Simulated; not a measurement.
# FeV, a composed functional: a self-consistent calculation at fixed positions

Program: an electronic-structure code (development build), plane waves with its own PAW datasets. The cell is a crystal's, with a point defect. It was generated, and needn't be a real material.

## Input

Lengths are in Å, energies in eV and positions fractional. Keys for the starting density, mixing and convergence are left out.

```yaml
crystal:
  lattice:
    - [2.858606, 0.036477, -0.001428]
    - [0.036477, 2.965207, 0.045522]
    - [-0.001428, 0.045522, 2.869213]
  atoms:
    - { symbol: Fe, position: [0.009315, 0.992609, 0.939723], spin: 4.0 }
    - { symbol: V, position: [0.431704, 0.520246, 0.470155], spin: 2.0 }
kpoints:
  mp_grid: { grid: [6, 6, 6], shift: [0, 0, 0] }
magnetization:
  spin_polarized: true
scf:
  occupations: { method: fermi_dirac, width: 0.0277 }
hamiltonian:
  pseudopotentials: { kind: paw }
  xc: { preset: r2scan0, exx: 0.206 }
basis:
  ecutwfc: 500
```

## Result

- Free energy: -7399.1253 eV per cell, -3699.5627 eV per atom (its zero depends on the PAW datasets)
- Energy extrapolated to zero smearing: -7399.1253 eV per cell
- Valence electrons: 29
- k-points at the start of the run: 112
- Spin: collinear
- Total spin moment of the cell: about 0.9 μB

Electrons near each atom are the smooth valence density's integral over a sphere (radii in Å: Fe 1.40, V 1.40). The spheres may overlap, only waves up to 11 Å⁻¹ are summed, and the values aren't ionic charges. The spin moments are the program's own, from other spheres that don't overlap.

| Atom | Electrons | Spin moment, μB |
|---|---|---|
| Fe 1 | 16.10 | 3.09 |
| V 2 | 12.68 | -1.66 |

Long-wave Fourier components of the smooth valence density, as the integral over the cell of the density times exp(-iG·r), in electrons:

| h k l | d, Å | Re | Im |
|---|---|---|---|
| 0 1 0 | 2.963 | 3.10 | 1.59 |
| 0 0 1 | 2.868 | 2.39 | 2.61 |
| 1 0 0 | 2.858 | 3.76 | -4.03 |
| 0 1 1 | 2.094 | 13.8 | 3.94 |
| 1 1 0 | 2.083 | 14.3 | 1.65 |
| 1 -1 0 | 2.032 | 13.3 | 2.15 |
| 0 1 -1 | 2.030 | 13.4 | -4.52 |
| 1 0 -1 | 2.026 | 13.2 | -2.20 |
| 1 0 1 | 2.023 | 12.7 | 5.95 |
| 1 1 1 | 1.703 | 2.46 | 0.34 |
| 1 -1 -1 | 1.676 | 1.85 | -4.80 |
| 1 1 -1 | 1.669 | 1.85 | -3.10 |
| 1 -1 1 | 1.641 | 3.20 | -1.14 |
| 0 2 0 | 1.482 | 9.23 | -0.36 |

This state isn't known to be the ground state.
